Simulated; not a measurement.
# Pb4Sr4, r2SCAN: a self-consistent calculation at fixed positions

Program: an electronic-structure code (development build), plane waves with its own PAW datasets. The cell is strained, with displaced atoms. It was generated, and needn't be a real material.

## Input

Lengths are in Å, energies in eV and positions fractional. Keys for the starting density, mixing and convergence are left out.

```yaml
crystal:
  lattice:
    - [5.156421, -0.007347, 0.011416]
    - [2.576589, -6.116336, -4.720755]
    - [-2.597738, 6.132849, -4.753897]
  atoms:
    - { symbol: Pb, position: [0.422146, 0.429515, 0.317404] }
    - { symbol: Pb, position: [0.449369, 0.956029, 0.776584] }
    - { symbol: Pb, position: [0.548526, 0.063699, 0.203074] }
    - { symbol: Pb, position: [0.58675, 0.559264, 0.719733] }
    - { symbol: Sr, position: [0.141704, 0.768635, 0.033425] }
    - { symbol: Sr, position: [0.148804, 0.203355, 0.519282] }
    - { symbol: Sr, position: [0.900905, 0.73978, 0.481315] }
    - { symbol: Sr, position: [0.806437, 0.264824, 0.006267] }
kpoints:
  mp_grid: { grid: [4, 3, 3], shift: [0.5, 0.5, 0.5] }
magnetization:
  spin_polarized: false
scf:
  occupations: { method: cold, width: 0.0291 }
  lower_state_search: "off"
hamiltonian:
  pseudopotentials: { kind: paw }
  xc: r2scan
basis:
  ecutwfc: 500
```

## Result

- Free energy: -61908.6792 eV per cell, -7738.5849 eV per atom (its zero depends on the PAW datasets)
- Energy extrapolated to zero smearing: -61908.6792 eV per cell
- Valence electrons: 96
- k-points at the start of the run: 18
- Spin: not polarised

Electrons near each atom are the smooth valence density's integral over a sphere (radii in Å: Pb 1.40, Sr 1.40). The spheres may overlap, only waves up to 11 Å⁻¹ are summed, and the values aren't ionic charges.

| Atom | Electrons |
|---|---|
| Pb 1 | 12.20 |
| Pb 2 | 12.17 |
| Pb 3 | 12.21 |
| Pb 4 | 12.11 |
| Sr 5 | 7.98 |
| Sr 6 | 8.00 |
| Sr 7 | 7.98 |
| Sr 8 | 8.00 |

Long-wave Fourier components of the smooth valence density, as its integral over the cell times exp(-iG·r), in electrons:

| h k l | d, Å | Re | Im |
|---|---|---|---|
| 0 0 1 | 7.505 | -1.89 | -0.80 |
| 0 1 0 | 7.480 | 2.73 | -1.96 |
| 0 1 -1 | 6.121 | 23.5 | 0.06 |
| 1 1 -1 | 4.757 | -18.0 | 1.74 |
| 1 0 0 | 4.747 | -22.5 | -0.05 |
| 0 1 1 | 4.737 | -3.09 | -0.14 |
| 1 0 -1 | 4.537 | 1.31 | 5.75 |
| 1 1 0 | 4.521 | -0.63 | 1.48 |
| 0 0 2 | 3.753 | -9.19 | -1.43 |
| 0 1 -2 | 3.753 | -1.21 | 5.58 |
| 0 2 -1 | 3.743 | -3.40 | -1.00 |
| 0 2 0 | 3.740 | 5.61 | -2.41 |
| 1 1 -2 | 3.652 | 11.0 | 0.95 |
| 1 2 -1 | 3.638 | 5.01 | 7.42 |

This state isn't known to be the ground state.
